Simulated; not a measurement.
# Cl12Ir4, a composed functional: a self-consistent calculation at fixed positions

Program: an electronic-structure code (development build), plane waves with its own PAW datasets. The cell matches entry 1534192 of the Crystallography Open Database, at 1.044 times its volume per atom.

## Input

Lengths are in Å, energies in eV and positions fractional. Keys for the starting density, mixing and convergence are left out.

```yaml
crystal:
  lattice:
    - [-3.525446, 4.976204, 0.0]
    - [3.525446, 0.0, 10.561119]
    - [3.525446, 4.976204, 0.0]
  atoms:
    - { symbol: Cl, position: [0.2784, 0.0746, 0.4476] }
    - { symbol: Cl, position: [0.7962, 0.0746, 0.9778] }
    - { symbol: Cl, position: [0.9778, 0.4254, 0.7962] }
    - { symbol: Cl, position: [0.4476, 0.4254, 0.2784] }
    - { symbol: Cl, position: [0.7216, 0.9254, 0.5524] }
    - { symbol: Cl, position: [0.2038, 0.9254, 0.0222] }
    - { symbol: Cl, position: [0.0222, 0.5746, 0.2038] }
    - { symbol: Cl, position: [0.5524, 0.5746, 0.7216] }
    - { symbol: Ir, position: [0.04164, 0.08328, 0.20836] }
    - { symbol: Ir, position: [0.20836, 0.41672, 0.04164] }
    - { symbol: Ir, position: [0.95836, 0.91672, 0.79164] }
    - { symbol: Ir, position: [0.79164, 0.58328, 0.95836] }
    - { symbol: Cl, position: [0.3445, 0.25, 0.9055] }
    - { symbol: Cl, position: [0.9055, 0.25, 0.3445] }
    - { symbol: Cl, position: [0.6555, 0.75, 0.0945] }
    - { symbol: Cl, position: [0.0945, 0.75, 0.6555] }
kpoints:
  mp_grid: { grid: [3, 2, 3], shift: [0.0, 0.0, 0.0] }
magnetization:
  spin_polarized: false
scf:
  occupations: { method: fermi_dirac }
  lower_state_search: "off"
hamiltonian:
  pseudopotentials: { kind: paw }
  xc: { exchange: pbe, correlation: pbe }
basis:
  ecutwfc: 420
```

## Result

- Free energy: -60702.7392 eV per cell, -3793.9212 eV per atom (its zero depends on the PAW datasets)
- Energy extrapolated to zero smearing: -60702.7388 eV per cell
- Valence electrons: 152
- k-points at the start of the run: 8
- Spin: not polarised

Electrons near each atom are the smooth valence density's integral over a sphere (radii in Å: Cl 1.28, Ir 1.40). The spheres may overlap, only waves up to 11 Å⁻¹ are summed, and the values aren't ionic charges.

| Atom | Electrons |
|---|---|
| Cl 1 | 6.24 |
| Cl 2 | 6.24 |
| Cl 3 | 6.24 |
| Cl 4 | 6.24 |
| Cl 5 | 6.24 |
| Cl 6 | 6.24 |
| Cl 7 | 6.24 |
| Cl 8 | 6.24 |
| Ir 9 | 16.00 |
| Ir 10 | 16.00 |
| Ir 11 | 16.00 |
| Ir 12 | 16.00 |
| Cl 13 | 6.29 |
| Cl 14 | 6.29 |
| Cl 15 | 6.29 |
| Cl 16 | 6.29 |

Long-wave Fourier components of the smooth valence density, as its integral over the cell times exp(-iG·r), in electrons:

| h k l | d, Å | Re | Im |
|---|---|---|---|
| 0 0 1 | 5.551 | 39.6 | 0.00 |
| 0 1 1 | 5.551 | -39.6 | 0.00 |
| 1 0 0 | 5.551 | 39.6 | 0.00 |
| 1 -1 0 | 5.551 | 39.6 | 0.00 |
| 0 2 0 | 5.281 | 32.0 | 0.00 |
| 1 1 1 | 4.502 | -28.1 | 0.00 |
| 1 -1 1 | 4.502 | 28.1 | 0.00 |
| 0 1 -1 | 4.455 | 3.04 | 0.00 |
| 0 2 1 | 4.455 | -3.04 | 0.00 |
| 1 1 0 | 4.455 | -3.04 | 0.00 |
| 1 -2 0 | 4.455 | -3.04 | 0.00 |
| 0 2 -1 | 3.405 | 26.4 | 0.00 |
| 1 2 0 | 3.405 | 26.4 | 0.00 |
| 1 -3 0 | 3.405 | 26.4 | 0.00 |

This state isn't known to be the ground state.
